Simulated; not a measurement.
# Rb4Fe4Te4, a composed functional: a self-consistent calculation at fixed positions

Program: an electronic-structure code (development build), plane waves with its own PAW datasets. The cell is a known structure type with other elements put in, then strained and with its atoms displaced. It was generated, and needn't be a real material.

## Input

Lengths are in Å, energies in eV and positions fractional. Keys for the starting density, mixing and convergence are left out.

```yaml
crystal:
  lattice:
    - [6.540115, -0.019553, -0.000883]
    - [-0.013234, 4.405903, 0.01649]
    - [-0.001827, 0.050399, 13.535991]
  atoms:
    - { symbol: Rb, position: [0.37083, 0.249016, 0.652074] }
    - { symbol: Rb, position: [0.120797, 0.75119, 0.153296] }
    - { symbol: Rb, position: [0.87327, 0.246601, 0.847616] }
    - { symbol: Rb, position: [0.621504, 0.754314, 0.346106] }
    - { symbol: Fe, position: [0.918839, 0.238824, 0.532295] }
    - { symbol: Fe, position: [0.573738, 0.756862, 0.030341] }
    - { symbol: Fe, position: [0.428609, 0.244312, 0.967452] }
    - { symbol: Fe, position: [0.076139, 0.755818, 0.466254] }
    - { symbol: Te, position: [0.174125, 0.254219, 0.376148] }
    - { symbol: Te, position: [0.326356, 0.745811, 0.877974] }
    - { symbol: Te, position: [0.673403, 0.250553, 0.121679] }
    - { symbol: Te, position: [0.822063, 0.745256, 0.620611] }
kpoints:
  mp_grid: { grid: [3, 4, 2], shift: [0.5, 0.5, 0.0] }
magnetization:
  spin_polarized: false
scf:
  occupations: { method: fermi_dirac }
  lower_state_search: "off"
hamiltonian:
  pseudopotentials: { kind: paw }
  xc: { exchange: { pbe: 0.9, rpbe: 0.1 }, correlation: pbe }
basis:
  ecutwfc: 420
```

## Result

- Free energy: -58919.4313 eV per cell, -4909.9526 eV per atom (its zero depends on the PAW datasets)
- Energy extrapolated to zero smearing: -58919.0533 eV per cell
- Valence electrons: 164
- k-points at the start of the run: 12
- Spin: not polarised

Electrons near each atom are the smooth valence density's integral over a sphere (radii in Å: Rb 1.40, Fe 1.40, Te 1.40). The spheres may overlap, only waves up to 11 Å⁻¹ are summed, and the values aren't ionic charges.

| Atom | Electrons |
|---|---|
| Rb 1 | 7.46 |
| Rb 2 | 7.46 |
| Rb 3 | 7.46 |
| Rb 4 | 7.46 |
| Fe 5 | 15.53 |
| Fe 6 | 15.56 |
| Fe 7 | 15.57 |
| Fe 8 | 15.53 |
| Te 9 | 14.19 |
| Te 10 | 14.20 |
| Te 11 | 14.20 |
| Te 12 | 14.19 |

Long-wave Fourier components of the smooth valence density, as its integral over the cell times exp(-iG·r), in electrons:

| h k l | d, Å | Re | Im |
|---|---|---|---|
| 0 0 1 | 13.536 | 0.13 | -0.21 |
| 0 0 2 | 6.768 | 46.7 | 0.62 |
| 1 0 0 | 6.540 | -0.81 | 0.69 |
| 1 0 -1 | 5.889 | -56.8 | 0.43 |
| 1 0 1 | 5.888 | -57.7 | -0.74 |
| 1 0 -2 | 4.704 | -39.0 | 1.19 |
| 1 0 2 | 4.702 | 37.5 | 1.04 |
| 0 0 3 | 4.512 | 0.60 | 0.93 |
| 0 1 0 | 4.406 | 1.85 | 0.01 |
| 0 1 1 | 4.199 | -3.56 | -0.30 |
| 0 1 -1 | 4.180 | 3.26 | 0.05 |
| 1 0 -3 | 3.714 | -37.1 | 0.10 |
| 1 0 3 | 3.713 | -38.7 | -1.47 |
| 0 1 2 | 3.705 | 1.58 | 0.06 |

This state isn't known to be the ground state.
